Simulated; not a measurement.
# Sc2LaRb, r2SCAN: a self-consistent calculation at fixed positions

Program: an electronic-structure code (development build), plane waves with its own PAW datasets. The cell is a known structure type with other elements put in, at an estimated volume. It was generated, and needn't be a real material.

## Input

Lengths are in Å, energies in eV and positions fractional. Keys for the starting density, mixing and convergence are left out.

```yaml
crystal:
  lattice:
    - [4.34749, 0.0, 0.0]
    - [-2.173745, 3.765038, 0.0]
    - [0.0, -2.510022, 7.753852]
  atoms:
    - { symbol: Sc, position: [0.2351, 0.4702, 0.7053] }
    - { symbol: Sc, position: [0.7649, 0.5298, 0.2947] }
    - { symbol: La, position: [0.5, 0.0, 0.5] }
    - { symbol: Rb, position: [0.0, 0.0, 0.0] }
kpoints:
  mp_grid: { grid: [5, 5, 3], shift: [0.0, 0.5, 0.0] }
magnetization:
  spin_polarized: false
scf:
  occupations: { method: fermi_dirac, width: 0.0196 }
  lower_state_search: "off"
hamiltonian:
  pseudopotentials: { kind: paw }
  xc: r2scan
basis:
  ecutwfc: 500
```

## Result

- Free energy: -13819.2650 eV per cell, -3454.8163 eV per atom (its zero depends on the PAW datasets)
- Energy extrapolated to zero smearing: -13819.2606 eV per cell
- Valence electrons: 42
- k-points at the start of the run: 24
- Spin: not polarised

Electrons near each atom are the smooth valence density's integral over a sphere (radii in Å: Sc 1.40, La 1.40, Rb 1.40). The spheres may overlap, only waves up to 11 Å⁻¹ are summed, and the values aren't ionic charges.

| Atom | Electrons |
|---|---|
| Sc 1 | 9.52 |
| Sc 2 | 9.52 |
| La 3 | 8.52 |
| Rb 4 | 7.54 |

Long-wave Fourier components of the smooth valence density, as its integral over the cell times exp(-iG·r), in electrons:

| h k l | d, Å | Re | Im |
|---|---|---|---|
| 0 0 1 | 7.754 | -7.12 | 0.00 |
| 0 0 2 | 3.877 | -1.63 | 0.00 |
| 0 1 -1 | 3.717 | 1.17 | 0.00 |
| 1 0 0 | 3.717 | 1.16 | 0.00 |
| 1 -1 0 | 3.717 | 1.16 | 0.00 |
| 0 1 0 | 3.582 | -3.80 | 0.00 |
| 1 0 -1 | 3.582 | -3.76 | 0.00 |
| 1 -1 1 | 3.582 | -3.76 | 0.00 |
| 0 1 -2 | 3.160 | 20.6 | 0.00 |
| 1 0 1 | 3.160 | 20.6 | 0.00 |
| 1 -1 -1 | 3.160 | 20.6 | 0.00 |
| 0 1 1 | 2.927 | 5.99 | 0.00 |
| 1 0 -2 | 2.927 | 5.95 | 0.00 |
| 1 -1 2 | 2.927 | 5.95 | 0.00 |

This state isn't known to be the ground state.
